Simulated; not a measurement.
# Cs2Ag6S4, r2SCAN: a self-consistent calculation at fixed positions

Program: an electronic-structure code (development build), plane waves with its own PAW datasets. The cell is a known structure type with other elements put in, at an estimated volume. It was generated, and needn't be a real material.

## Input

Lengths are in Å, energies in eV and positions fractional. Keys for the starting density, mixing and convergence are left out.

```yaml
crystal:
  lattice:
    - [0.0, 4.404253, 0.0]
    - [8.301735, -2.202127, 0.0]
    - [3.468461, 0.0, -8.328343]
  atoms:
    - { symbol: Cs, position: [0.1369, 0.2738, 0.9542] }
    - { symbol: Cs, position: [0.8631, 0.7262, 0.0458] }
    - { symbol: Ag, position: [0.5903, 0.1806, 0.3615] }
    - { symbol: Ag, position: [0.4097, 0.8194, 0.6385] }
    - { symbol: S, position: [0.522, 0.044, 0.7704] }
    - { symbol: S, position: [0.478, 0.956, 0.2296] }
    - { symbol: Ag, position: [0.0566, 0.1132, 0.6005] }
    - { symbol: Ag, position: [0.9434, 0.8868, 0.3995] }
    - { symbol: S, position: [0.1945, 0.389, 0.3152] }
    - { symbol: S, position: [0.8055, 0.611, 0.6848] }
    - { symbol: Ag, position: [0.6891, 0.3782, 0.5585] }
    - { symbol: Ag, position: [0.3109, 0.6218, 0.4415] }
kpoints:
  mp_grid: { grid: [4, 3, 2], shift: [0.0, 0.5, 0.5] }
magnetization:
  spin_polarized: false
scf:
  occupations: { method: gaussian, width: 0.0162 }
  lower_state_search: "off"
hamiltonian:
  pseudopotentials: { kind: paw }
  xc: r2scan
basis:
  ecutwfc: 500
```

## Result

- Free energy: -60624.7031 eV per cell, -5052.0586 eV per atom (its zero depends on the PAW datasets)
- Energy extrapolated to zero smearing: -60624.7031 eV per cell
- Valence electrons: 156
- k-points at the start of the run: 12
- Spin: not polarised

Electrons near each atom are the smooth valence density's integral over a sphere (radii in Å: Cs 1.40, Ag 1.40, S 1.32). The spheres may overlap, only waves up to 11 Å⁻¹ are summed, and the values aren't ionic charges.

| Atom | Electrons |
|---|---|
| Cs 1 | 6.68 |
| Cs 2 | 6.68 |
| Ag 3 | 18.00 |
| Ag 4 | 18.00 |
| S 5 | 5.27 |
| S 6 | 5.27 |
| Ag 7 | 18.02 |
| Ag 8 | 18.02 |
| S 9 | 5.22 |
| S 10 | 5.22 |
| Ag 11 | 17.99 |
| Ag 12 | 17.99 |

Long-wave Fourier components of the smooth valence density, as its integral over the cell times exp(-iG·r), in electrons:

| h k l | d, Å | Re | Im |
|---|---|---|---|
| 0 0 1 | 8.328 | -73.8 | 0.00 |
| 0 1 0 | 7.664 | 16.2 | 0.00 |
| 0 1 1 | 7.180 | -6.26 | 0.00 |
| 0 1 -1 | 4.795 | -2.86 | 0.00 |
| 0 1 2 | 4.446 | -12.2 | 0.00 |
| 1 0 0 | 4.233 | -7.35 | 0.00 |
| 1 -1 0 | 4.233 | -7.35 | 0.00 |
| 0 0 2 | 4.164 | 21.4 | 0.00 |
| 0 2 1 | 4.137 | -1.15 | 0.00 |
| 1 -1 -1 | 3.947 | 10.4 | 0.00 |
| 1 0 1 | 3.947 | 10.4 | 0.00 |
| 0 2 0 | 3.832 | -14.1 | 0.00 |
| 1 0 -1 | 3.621 | 4.30 | 0.00 |
| 1 -1 1 | 3.621 | 4.30 | 0.00 |

This state isn't known to be the ground state.
